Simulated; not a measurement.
# Br4Be2, PBE: a self-consistent calculation at fixed positions

Program: an electronic-structure code (development build), plane waves with its own PAW datasets. The cell is strained, with displaced atoms. It was generated, and needn't be a real material.

## Input

Lengths are in Å, energies in eV and positions fractional. Keys for the starting density, mixing and convergence are left out.

```yaml
crystal:
  lattice:
    - [0.069448, 0.098112, 5.795761]
    - [5.721144, -0.034164, 0.069774]
    - [2.793933, 5.243441, -2.770908]
  atoms:
    - { symbol: Br, position: [0.118499, 0.081115, 0.212443] }
    - { symbol: Br, position: [0.90231, 0.903976, 0.799141] }
    - { symbol: Br, position: [0.390256, 0.346276, 0.787299] }
    - { symbol: Br, position: [0.634656, 0.651805, 0.256895] }
    - { symbol: Be, position: [0.250549, 0.98765, 0.034253] }
    - { symbol: Be, position: [0.752828, 0.994166, 0.023534] }
kpoints:
  mp_grid: { grid: [4, 4, 4], shift: [0.0, 0.0, 0.5] }
magnetization:
  spin_polarized: false
scf:
  occupations: { method: fermi_dirac }
  lower_state_search: "off"
hamiltonian:
  pseudopotentials: { kind: paw }
  xc: pbe
basis:
  ecutwfc: 420
```

## Result

- Free energy: -11323.5301 eV per cell, -1887.2550 eV per atom (its zero depends on the PAW datasets)
- Energy extrapolated to zero smearing: -11323.5301 eV per cell
- Valence electrons: 32
- k-points at the start of the run: 32
- Spin: not polarised

Electrons near each atom are the smooth valence density's integral over a sphere (radii in Å: Br 1.40, Be 1.31). The spheres may overlap, only waves up to 11 Å⁻¹ are summed, and the values aren't ionic charges.

| Atom | Electrons |
|---|---|
| Br 1 | 6.32 |
| Br 2 | 6.18 |
| Br 3 | 6.08 |
| Br 4 | 6.10 |
| Be 5 | 2.39 |
| Be 6 | 2.02 |

Long-wave Fourier components of the smooth valence density, as its integral over the cell times exp(-iG·r), in electrons:

| h k l | d, Å | Re | Im |
|---|---|---|---|
| 0 0 1 | 5.307 | 6.29 | -0.62 |
| 1 0 0 | 5.160 | 0.61 | 0.05 |
| 0 1 0 | 5.062 | 5.08 | 0.51 |
| 1 0 -1 | 5.012 | 0.66 | -0.72 |
| 0 1 1 | 5.009 | 7.17 | -1.32 |
| 1 1 0 | 4.120 | 1.55 | 0.05 |
| 1 -1 -1 | 4.021 | 2.53 | -0.34 |
| 1 1 1 | 3.279 | -11.9 | 1.67 |
| 1 -1 0 | 3.257 | 13.0 | -1.32 |
| 1 1 -1 | 3.231 | 12.9 | 0.53 |
| 1 -1 -2 | 3.155 | -10.8 | -0.96 |
| 1 0 1 | 3.067 | 1.24 | -0.57 |
| 0 1 -1 | 3.026 | 0.07 | -0.12 |
| 0 1 2 | 2.992 | -0.92 | -1.26 |

This state isn't known to be the ground state.
